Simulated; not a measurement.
# HoClO4Bi2B4Ru2, r2SCAN: a self-consistent calculation at fixed positions

Program: an electronic-structure code (development build), plane waves with its own PAW datasets. The cell is a stack of two films. It was generated, and needn't be a real material.

## Input

Lengths are in Å, energies in eV and positions fractional. Keys for the starting density, mixing and convergence are left out.

```yaml
crystal:
  lattice:
    - [3.910297, 0.002608, -0.046656]
    - [-0.002218, -3.252668, 0.051677]
    - [-0.174697, -0.227504, 14.772691]
  atoms:
    - { symbol: Ho, position: [0.178593, 0.231827, 0.256748] }
    - { symbol: Cl, position: [0.153746, 0.240518, 0.603419] }
    - { symbol: O, position: [0.158502, 0.75844, 0.155413] }
    - { symbol: O, position: [0.683068, 0.213935, 0.16132] }
    - { symbol: O, position: [0.176695, 0.748278, 0.370348] }
    - { symbol: O, position: [0.638677, 0.17303, 0.364141] }
    - { symbol: Bi, position: [0.623105, 0.714413, 0.076418] }
    - { symbol: Bi, position: [0.659644, 0.758456, 0.452932] }
    - { symbol: B, position: [0.883853, 0.042314, 0.8436] }
    - { symbol: B, position: [0.87394, 0.98374, 0.947159] }
    - { symbol: B, position: [0.603882, 0.492407, 0.714275] }
    - { symbol: B, position: [0.638982, 0.525711, 0.816545] }
    - { symbol: Ru, position: [0.403774, 0.061279, 0.895113] }
    - { symbol: Ru, position: [0.097361, 0.530713, 0.746756] }
kpoints:
  mp_grid: { grid: [5, 6, 2], shift: [0.5, 0.5, 0.0] }
magnetization:
  spin_polarized: false
scf:
  occupations: { method: fermi_dirac }
  lower_state_search: standard
hamiltonian:
  pseudopotentials: { kind: paw }
  xc: r2scan
basis:
  ecutwfc: 500
```

## Result

- Free energy: -51911.4457 eV per cell, -3707.9604 eV per atom (its zero depends on the PAW datasets)
- Energy extrapolated to zero smearing: -51911.2197 eV per cell
- Valence electrons: 126
- k-points at the start of the run: 30
- Spin: not polarised

Electrons near each atom are the smooth valence density's integral over a sphere (radii in Å: Ho 1.40, Cl 1.28, O 0.95, Bi 1.40, B 1.15, Ru 1.40). The spheres may overlap, only waves up to 11 Å⁻¹ are summed, and the values aren't ionic charges.

| Atom | Electrons |
|---|---|
| Ho 1 | 19.04 |
| Cl 2 | 6.26 |
| O 3 | 5.78 |
| O 4 | 5.83 |
| O 5 | 5.72 |
| O 6 | 5.86 |
| Bi 7 | 13.06 |
| Bi 8 | 13.10 |
| B 9 | 3.54 |
| B 10 | 3.24 |
| B 11 | 3.21 |
| B 12 | 3.57 |
| Ru 13 | 15.71 |
| Ru 14 | 15.68 |

Long-wave Fourier components of the smooth valence density, as its integral over the cell times exp(-iG·r), in electrons:

| h k l | d, Å | Re | Im |
|---|---|---|---|
| 0 0 1 | 14.764 | 8.12 | -12.0 |
| 0 0 2 | 7.382 | -18.7 | 11.5 |
| 0 0 3 | 4.921 | -9.55 | -7.18 |
| 1 0 0 | 3.909 | -3.12 | -11.4 |
| 1 0 -1 | 3.802 | -8.78 | -2.87 |
| 1 0 1 | 3.757 | -7.89 | 1.98 |
| 0 0 4 | 3.691 | -3.46 | 6.77 |
| 1 0 -2 | 3.489 | -25.3 | 33.4 |
| 1 0 2 | 3.421 | -18.8 | 16.7 |
| 0 1 0 | 3.252 | 3.28 | -2.61 |
| 0 1 1 | 3.196 | 1.91 | -9.30 |
| 0 1 -1 | 3.155 | 11.5 | 8.20 |
| 1 0 -3 | 3.097 | -18.9 | -9.39 |
| 1 0 3 | 3.026 | 29.2 | -2.41 |

This state isn't known to be the ground state.
